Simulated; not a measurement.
# Cu2Bi4S8K2, PBE: a self-consistent calculation at fixed positions

Program: an electronic-structure code (development build), plane waves with its own PAW datasets. The cell is strained, with displaced atoms. It was generated, and needn't be a real material.

## Input

Lengths are in Å, energies in eV and positions fractional. Keys for the starting density, mixing and convergence are left out.

```yaml
crystal:
  lattice:
    - [3.995805, 0.050697, 0.021978]
    - [1.911232, -6.806231, -0.011498]
    - [-0.077814, -0.04657, -14.319904]
  atoms:
    - { symbol: Cu, position: [0.138377, 0.708092, 0.519584] }
    - { symbol: Cu, position: [0.849146, 0.294588, 0.031768] }
    - { symbol: Bi, position: [0.403981, 0.241822, 0.826127] }
    - { symbol: Bi, position: [0.636512, 0.777634, 0.315854] }
    - { symbol: S, position: [0.253791, 0.505533, 0.36389] }
    - { symbol: S, position: [0.761444, 0.529513, 0.87441] }
    - { symbol: S, position: [0.2851, 0.422502, 0.641402] }
    - { symbol: S, position: [0.72883, 0.531314, 0.138424] }
    - { symbol: Bi, position: [0.655469, 0.693582, 0.692209] }
    - { symbol: Bi, position: [0.337387, 0.299942, 0.206671] }
    - { symbol: S, position: [0.044344, 0.982833, 0.774338] }
    - { symbol: S, position: [0.965976, 0.032866, 0.280562] }
    - { symbol: K, position: [0.129415, 0.788269, 0.995894] }
    - { symbol: K, position: [0.880444, 0.245492, 0.494245] }
    - { symbol: S, position: [0.456412, 0.142896, 0.997566] }
    - { symbol: S, position: [0.563716, 0.891413, 0.500356] }
kpoints:
  mp_grid: { grid: [5, 3, 2], shift: [0.0, 0.0, 0.5] }
magnetization:
  spin_polarized: false
scf:
  occupations: { method: fermi_dirac }
  lower_state_search: "off"
hamiltonian:
  pseudopotentials: { kind: paw }
  xc: pbe
basis:
  ecutwfc: 420
```

## Result

- Free energy: -73136.5706 eV per cell, -4571.0357 eV per atom (its zero depends on the PAW datasets)
- Energy extrapolated to zero smearing: -73136.5664 eV per cell
- Valence electrons: 164
- k-points at the start of the run: 15
- Spin: not polarised

Electrons near each atom are the smooth valence density's integral over a sphere (radii in Å: Cu 1.40, Bi 1.40, S 1.32, K 1.40). The spheres may overlap, only waves up to 11 Å⁻¹ are summed, and the values aren't ionic charges.

| Atom | Electrons |
|---|---|
| Cu 1 | 18.42 |
| Cu 2 | 18.74 |
| Bi 3 | 12.69 |
| Bi 4 | 12.69 |
| S 5 | 5.32 |
| S 6 | 5.23 |
| S 7 | 5.25 |
| S 8 | 5.37 |
| Bi 9 | 12.59 |
| Bi 10 | 12.67 |
| S 11 | 5.24 |
| S 12 | 5.34 |
| K 13 | 7.83 |
| K 14 | 7.87 |
| S 15 | 5.48 |
| S 16 | 5.32 |

Long-wave Fourier components of the smooth valence density, as its integral over the cell times exp(-iG·r), in electrons:

| h k l | d, Å | Re | Im |
|---|---|---|---|
| 0 0 1 | 14.319 | -0.48 | -2.32 |
| 0 0 2 | 7.160 | 10.5 | -1.66 |
| 0 1 0 | 6.830 | -15.5 | -2.07 |
| 0 1 1 | 6.180 | -5.66 | -41.3 |
| 0 1 -1 | 6.149 | 5.20 | -40.2 |
| 0 1 2 | 4.958 | -3.95 | 12.6 |
| 0 1 -2 | 4.926 | -0.71 | -10.8 |
| 0 0 3 | 4.773 | 0.55 | 1.39 |
| 0 1 3 | 3.924 | -6.10 | 11.0 |
| 0 1 -3 | 3.901 | 8.79 | 9.53 |
| 1 0 0 | 3.861 | 2.48 | 2.37 |
| 1 1 0 | 3.808 | 1.33 | 1.99 |
| 1 0 -1 | 3.739 | -4.25 | 14.7 |
| 1 0 1 | 3.716 | 0.64 | 10.3 |

This state isn't known to be the ground state.
